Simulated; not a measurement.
# Se4Ce2H2, PBE: a self-consistent calculation at fixed positions

Program: an electronic-structure code (development build), plane waves with its own PAW datasets. The cell is a slab in vacuum. It was generated, and needn't be a real material.

## Input

Lengths are in Å, energies in eV and positions fractional. Keys for the starting density, mixing and convergence are left out.

```yaml
crystal:
  lattice:
    - [7.234903, 0.0, 0.0]
    - [-0.007524, 4.625782, 0.0]
    - [0.0, 0.0, 20.05155923]
  atoms:
    - { symbol: Se, position: [0.508957, 0.763484, 0.43536271] }
    - { symbol: Se, position: [0.210017, 0.300301, 0.56236419] }
    - { symbol: Ce, position: [0.967404, 0.76762, 0.57609282] }
    - { symbol: Ce, position: [0.751621, 0.280324, 0.42390718] }
    - { symbol: Se, position: [0.999345, 0.742076, 0.44544803] }
    - { symbol: Se, position: [0.747259, 0.236175, 0.55438349] }
    - { symbol: H, position: [0.442007, 0.769344, 0.49393059] }
    - { symbol: H, position: [0.284884, 0.262609, 0.50742881] }
kpoints:
  mp_grid: { grid: [3, 4, 1], shift: [0.5, 0.5, 0.0] }
magnetization:
  spin_polarized: false
scf:
  occupations: { method: fermi_dirac }
  lower_state_search: "off"
hamiltonian:
  pseudopotentials: { kind: paw }
  xc: pbe
efield:
  axis: 3
  dipole_correction: true
  amplitude: -0.016
basis:
  ecutwfc: 420
```

## Result

- Free energy: -35063.3698 eV per cell, -4382.9212 eV per atom (its zero depends on the PAW datasets)
- Energy extrapolated to zero smearing: -35063.0444 eV per cell
- Valence electrons: 90
- k-points at the start of the run: 6
- Spin: not polarised

Electrons near each atom are the smooth valence density's integral over a sphere (radii in Å: Se 1.40, Ce 1.40, H 0.66). The spheres may overlap, only waves up to 11 Å⁻¹ are summed, and the values aren't ionic charges.

| Atom | Electrons |
|---|---|
| Se 1 | 15.45 |
| Se 2 | 15.49 |
| Ce 3 | 9.47 |
| Ce 4 | 9.43 |
| Se 5 | 15.14 |
| Se 6 | 15.21 |
| H 7 | 0.90 |
| H 8 | 0.95 |

Long-wave Fourier components of the smooth valence density, as its integral over the cell times exp(-iG·r), in electrons:

| h k l | d, Å | Re | Im |
|---|---|---|---|
| 0 0 1 | 20.052 | -81.9 | -0.21 |
| 0 0 2 | 10.026 | 60.0 | 0.31 |
| 1 0 0 | 7.235 | 12.1 | 11.9 |
| 1 0 1 | 6.806 | -6.68 | -4.28 |
| 1 0 -1 | 6.806 | -15.2 | -16.9 |
| 0 0 3 | 6.684 | -30.6 | -0.23 |
| 1 0 2 | 5.867 | 0.79 | -3.44 |
| 1 0 -2 | 5.867 | 15.0 | 17.8 |
| 0 0 4 | 5.013 | 1.02 | -0.03 |
| 1 0 3 | 4.910 | 3.75 | 8.92 |
| 1 0 -3 | 4.910 | -11.7 | -14.7 |
| 0 1 0 | 4.626 | -3.12 | 0.74 |
| 0 1 1 | 4.507 | 15.4 | -1.00 |
| 0 1 -1 | 4.507 | -9.76 | -0.20 |

This state isn't known to be the ground state.
